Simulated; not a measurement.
# Al2Y2S4Cs2, PBE: a self-consistent calculation at fixed positions

Program: an electronic-structure code (development build), plane waves with its own PAW datasets. The cell is a slab in vacuum. It was generated, and needn't be a real material.

## Input

Lengths are in Å, energies in eV and positions fractional. Keys for the starting density, mixing and convergence are left out.

```yaml
crystal:
  lattice:
    - [7.726914, 0.0, 0.0]
    - [2.961916, 8.670948, 0.0]
    - [0.0, 0.0, 14.792867]
  atoms:
    - { symbol: Al, position: [0.141603, 0.949759, 0.252509] }
    - { symbol: Al, position: [0.059025, 0.719713, 0.102204] }
    - { symbol: "Y", position: [0.02895, 0.089017, 0.024379] }
    - { symbol: "Y", position: [0.115993, 0.345195, 0.193415] }
    - { symbol: S, position: [0.923328, 0.99597, 0.157459] }
    - { symbol: S, position: [0.403717, 0.09941, 0.24968] }
    - { symbol: S, position: [0.322462, 0.70291, 0.209739] }
    - { symbol: S, position: [0.863472, 0.519426, 0.108089] }
    - { symbol: Cs, position: [0.496347, 0.841282, 0.038687] }
    - { symbol: Cs, position: [0.517606, 0.322249, 0.060735] }
kpoints:
  mp_grid: { grid: [3, 2, 1], shift: [0.5, 0.0, 0.0] }
magnetization:
  spin_polarized: false
scf:
  occupations: { method: fermi_dirac, width: 0.0168 }
  lower_state_search: "off"
hamiltonian:
  pseudopotentials: { kind: paw }
  xc: pbe
basis:
  ecutwfc: 420
```

## Result

- Free energy: -23724.0854 eV per cell, -2372.4085 eV per atom (its zero depends on the PAW datasets)
- Energy extrapolated to zero smearing: -23724.0772 eV per cell
- Valence electrons: 70
- k-points at the start of the run: 4
- Spin: not polarised

Electrons near each atom are the smooth valence density's integral over a sphere (radii in Å: Al 1.40, Y 1.40, S 1.32, Cs 1.40). The spheres may overlap, only waves up to 11 Å⁻¹ are summed, and the values aren't ionic charges.

| Atom | Electrons |
|---|---|
| Al 1 | 2.14 |
| Al 2 | 1.78 |
| Y 3 | 8.92 |
| Y 4 | 8.86 |
| S 5 | 5.55 |
| S 6 | 5.14 |
| S 7 | 5.25 |
| S 8 | 5.30 |
| Cs 9 | 6.69 |
| Cs 10 | 6.68 |

Long-wave Fourier components of the smooth valence density, as its integral over the cell times exp(-iG·r), in electrons:

| h k l | d, Å | Re | Im |
|---|---|---|---|
| 0 0 1 | 14.793 | 41.5 | -41.4 |
| 0 1 0 | 8.671 | 8.39 | -7.59 |
| 0 1 1 | 7.481 | 0.14 | -6.12 |
| 0 1 -1 | 7.481 | 9.38 | -2.04 |
| 0 0 2 | 7.396 | 1.00 | -32.3 |
| 1 0 0 | 7.312 | 6.65 | -11.2 |
| 1 1 0 | 6.772 | 0.62 | -9.14 |
| 1 0 1 | 6.555 | -6.18 | -5.64 |
| 1 0 -1 | 6.555 | 15.2 | 4.45 |
| 1 1 1 | 6.157 | 1.23 | -3.19 |
| 1 1 -1 | 6.157 | 7.28 | -10.4 |
| 0 1 2 | 5.627 | 0.98 | 3.06 |
| 0 1 -2 | 5.627 | 6.67 | -2.20 |
| 1 0 2 | 5.200 | -2.88 | 3.43 |

This state isn't known to be the ground state.
